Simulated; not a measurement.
# N2O6Na2, r2SCAN: a self-consistent calculation at fixed positions

Program: an electronic-structure code (development build), plane waves with its own PAW datasets. The cell is a slab in vacuum. It was generated, and needn't be a real material.

## Input

Lengths are in Å, energies in eV and positions fractional. Keys for the starting density, mixing and convergence are left out.

```yaml
crystal:
  lattice:
    - [6.110031, 0.0, 0.0]
    - [1.91494, -8.258623, 0.0]
    - [0.0, 0.0, 18.74811294]
  atoms:
    - { symbol: "N", position: [0.730461, 0.186622, 0.45337896] }
    - { symbol: "N", position: [0.130973, 0.459196, 0.51397187] }
    - { symbol: O, position: [0.628352, 0.205605, 0.51273851] }
    - { symbol: O, position: [0.588084, 0.836941, 0.54662104] }
    - { symbol: O, position: [0.578722, 0.592759, 0.54392291] }
    - { symbol: O, position: [0.217768, 0.446275, 0.45384182] }
    - { symbol: O, position: [0.091436, 0.33687, 0.54491236] }
    - { symbol: O, position: [0.084755, 0.584055, 0.54471211] }
    - { symbol: Na, position: [0.930425, 0.826314, 0.48459731] }
    - { symbol: Na, position: [0.337131, 0.089318, 0.54502738] }
kpoints:
  mp_grid: { grid: [3, 2, 1], shift: [0.0, 0.0, 0.0] }
magnetization:
  spin_polarized: false
scf:
  occupations: { method: fermi_dirac, width: 0.1481 }
  lower_state_search: "off"
hamiltonian:
  pseudopotentials: { kind: paw }
  xc: r2scan
efield:
  axis: 3
  dipole_correction: true
  amplitude: -0.187
basis:
  ecutwfc: 500
```

## Result

- Free energy: -7141.2363 eV per cell, -714.1236 eV per atom (its zero depends on the PAW datasets)
- Energy extrapolated to zero smearing: -7140.8628 eV per cell
- Valence electrons: 64
- k-points at the start of the run: 4
- Spin: not polarised

Electrons near each atom are the smooth valence density's integral over a sphere (radii in Å: N 1.02, O 0.95, Na 1.40). The spheres may overlap, only waves up to 11 Å⁻¹ are summed, and the values aren't ionic charges.

| Atom | Electrons |
|---|---|
| N 1 | 4.98 |
| N 2 | 7.05 |
| O 3 | 5.78 |
| O 4 | 5.30 |
| O 5 | 5.12 |
| O 6 | 5.99 |
| O 7 | 5.99 |
| O 8 | 6.14 |
| Na 9 | 8.16 |
| Na 10 | 8.26 |

Long-wave Fourier components of the smooth valence density, as its integral over the cell times exp(-iG·r), in electrons:

| h k l | d, Å | Re | Im |
|---|---|---|---|
| 0 0 1 | 18.748 | -61.5 | 6.19 |
| 0 0 2 | 9.374 | 54.4 | -11.6 |
| 0 1 0 | 8.259 | -5.90 | -3.69 |
| 0 1 1 | 7.558 | 4.31 | 3.15 |
| 0 1 -1 | 7.558 | 6.74 | 3.79 |
| 0 0 3 | 6.249 | -43.9 | 15.5 |
| 0 1 2 | 6.197 | -2.40 | -2.26 |
| 0 1 -2 | 6.197 | -6.57 | -3.44 |
| 1 0 0 | 5.952 | 2.38 | -3.91 |
| 1 0 1 | 5.673 | -0.68 | 1.50 |
| 1 0 -1 | 5.673 | -4.28 | 5.69 |
| 1 1 0 | 5.447 | -16.8 | 13.0 |
| 1 1 1 | 5.231 | 20.5 | -18.1 |
| 1 1 -1 | 5.231 | 11.5 | -7.64 |

This state isn't known to be the ground state.
